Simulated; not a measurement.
# Pd2Tl4Co2Na4, a composed functional: a self-consistent calculation at fixed positions

Program: an electronic-structure code (development build), plane waves with its own PAW datasets. The cell is a stack of two films. It was generated, and needn't be a real material.

## Input

Lengths are in Å, energies in eV and positions fractional. Keys for the starting density, mixing and convergence are left out.

```yaml
crystal:
  lattice:
    - [5.526134, -0.062761, 0.025636]
    - [-1.895979, -5.312454, 0.051533]
    - [0.044514, -0.113049, 9.361998]
  atoms:
    - { symbol: Pd, position: [0.102153, 0.720413, 0.432946] }
    - { symbol: Pd, position: [0.875402, 0.926034, 0.234093] }
    - { symbol: Tl, position: [0.531029, 0.572289, 0.432408] }
    - { symbol: Tl, position: [0.527544, 0.601052, 0.022182] }
    - { symbol: Tl, position: [0.407482, 0.071387, 0.274029] }
    - { symbol: Tl, position: [0.998283, 0.466427, 0.183561] }
    - { symbol: Co, position: [0.897681, 0.584531, 0.919423] }
    - { symbol: Co, position: [0.392012, 0.083651, 0.911943] }
    - { symbol: Na, position: [0.870749, 0.097054, 0.850065] }
    - { symbol: Na, position: [0.251703, 0.784526, 0.67724] }
    - { symbol: Na, position: [0.864997, 0.125615, 0.525236] }
    - { symbol: Na, position: [0.529508, 0.409061, 0.686321] }
kpoints:
  mp_grid: { grid: [4, 4, 2], shift: [0.0, 0.5, 0.0] }
magnetization:
  spin_polarized: false
scf:
  occupations: { method: gaussian, width: 0.1488 }
  lower_state_search: "off"
hamiltonian:
  pseudopotentials: { kind: paw }
  xc: { exchange: pbe, correlation: lda }
basis:
  ecutwfc: 420
```

## Result

- Free energy: -76506.9048 eV per cell, -6375.5754 eV per atom (its zero depends on the PAW datasets)
- Energy extrapolated to zero smearing: -76506.8206 eV per cell
- Valence electrons: 158
- k-points at the start of the run: 16
- Spin: not polarised

Electrons near each atom are the smooth valence density's integral over a sphere (radii in Å: Pd 1.40, Tl 1.40, Co 1.39, Na 1.40). The spheres may overlap, only waves up to 11 Å⁻¹ are summed, and the values aren't ionic charges.

| Atom | Electrons |
|---|---|
| Pd 1 | 17.43 |
| Pd 2 | 17.26 |
| Tl 3 | 11.40 |
| Tl 4 | 11.44 |
| Tl 5 | 11.37 |
| Tl 6 | 11.38 |
| Co 7 | 16.51 |
| Co 8 | 16.14 |
| Na 9 | 8.38 |
| Na 10 | 8.49 |
| Na 11 | 8.27 |
| Na 12 | 8.47 |

Long-wave Fourier components of the smooth valence density, as its integral over the cell times exp(-iG·r), in electrons:

| h k l | d, Å | Re | Im |
|---|---|---|---|
| 0 0 1 | 9.360 | 7.94 | -13.1 |
| 0 1 0 | 5.332 | -0.31 | 19.8 |
| 1 0 0 | 5.225 | 8.02 | 4.66 |
| 0 1 1 | 4.680 | 9.73 | -15.3 |
| 0 0 2 | 4.680 | 4.77 | 28.0 |
| 1 0 1 | 4.595 | -0.45 | -2.94 |
| 0 1 -1 | 4.588 | -12.1 | -4.38 |
| 1 -1 0 | 4.544 | -5.67 | -24.2 |
| 1 0 -1 | 4.530 | -7.24 | 23.5 |
| 1 -1 -1 | 4.097 | -7.55 | -3.00 |
| 1 -1 1 | 4.079 | 9.61 | -17.6 |
| 0 1 2 | 3.559 | -25.6 | 17.9 |
| 1 0 2 | 3.515 | -4.07 | 1.80 |
| 0 1 -2 | 3.478 | -15.9 | 1.89 |

This state isn't known to be the ground state.
